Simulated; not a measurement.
# Nd2FN2, PBE: a self-consistent calculation at fixed positions

Program: an electronic-structure code (development build), plane waves with its own PAW datasets. The cell is a known structure type with other elements put in, then strained and with its atoms displaced. It was generated, and needn't be a real material.

## Input

Lengths are in Å, energies in eV and positions fractional. Keys for the starting density, mixing and convergence are left out.

```yaml
crystal:
  lattice:
    - [0.00219, 3.782076, -0.086477]
    - [3.735249, 0.00219, 0.014115]
    - [1.845049, 2.037146, -6.261738]
  atoms:
    - { symbol: Nd, position: [0.335415, 0.337112, 0.316772] }
    - { symbol: Nd, position: [0.655899, 0.660432, 0.682601] }
    - { symbol: F, position: [0.004051, 0.996892, 0.997078] }
    - { symbol: "N", position: [0.146098, 0.146349, 0.709415] }
    - { symbol: "N", position: [0.849639, 0.847021, 0.291205] }
kpoints:
  mp_grid: { grid: [5, 5, 3], shift: [0.0, 0.5, 0.5] }
magnetization:
  spin_polarized: false
scf:
  occupations: { method: fermi_dirac }
  lower_state_search: "off"
hamiltonian:
  pseudopotentials: { kind: paw }
  xc: pbe
basis:
  ecutwfc: 420
```

## Result

- Free energy: -16235.9729 eV per cell, -3247.1946 eV per atom (its zero depends on the PAW datasets)
- Energy extrapolated to zero smearing: -16235.4345 eV per cell
- Valence electrons: 45
- k-points at the start of the run: 38
- Spin: not polarised

Electrons near each atom are the smooth valence density's integral over a sphere (radii in Å: Nd 1.40, F 0.96, N 1.02). The spheres may overlap, only waves up to 11 Å⁻¹ are summed, and the values aren't ionic charges.

| Atom | Electrons |
|---|---|
| Nd 1 | 11.55 |
| Nd 2 | 11.56 |
| F 3 | 6.59 |
| N 4 | 4.65 |
| N 5 | 4.64 |

Long-wave Fourier components of the smooth valence density, as its integral over the cell times exp(-iG·r), in electrons:

| h k l | d, Å | Re | Im |
|---|---|---|---|
| 0 0 1 | 6.221 | -5.26 | 0.10 |
| 1 0 1 | 3.663 | 1.85 | -0.26 |
| 0 1 0 | 3.585 | 2.05 | 0.16 |
| 1 0 0 | 3.570 | 2.02 | -0.31 |
| 0 1 1 | 3.570 | 1.87 | 0.22 |
| 0 0 2 | 3.110 | -9.84 | 0.18 |
| 1 0 2 | 2.860 | 11.4 | 0.37 |
| 0 1 -1 | 2.786 | 11.0 | -0.05 |
| 0 1 2 | 2.765 | 11.0 | 0.32 |
| 1 0 -1 | 2.731 | 10.8 | -0.02 |
| 1 1 1 | 2.658 | 22.1 | 0.67 |
| 1 -1 0 | 2.655 | 22.1 | -0.05 |
| 1 -1 1 | 2.476 | -0.86 | -0.20 |
| 1 1 2 | 2.469 | -0.20 | -0.04 |

This state isn't known to be the ground state.
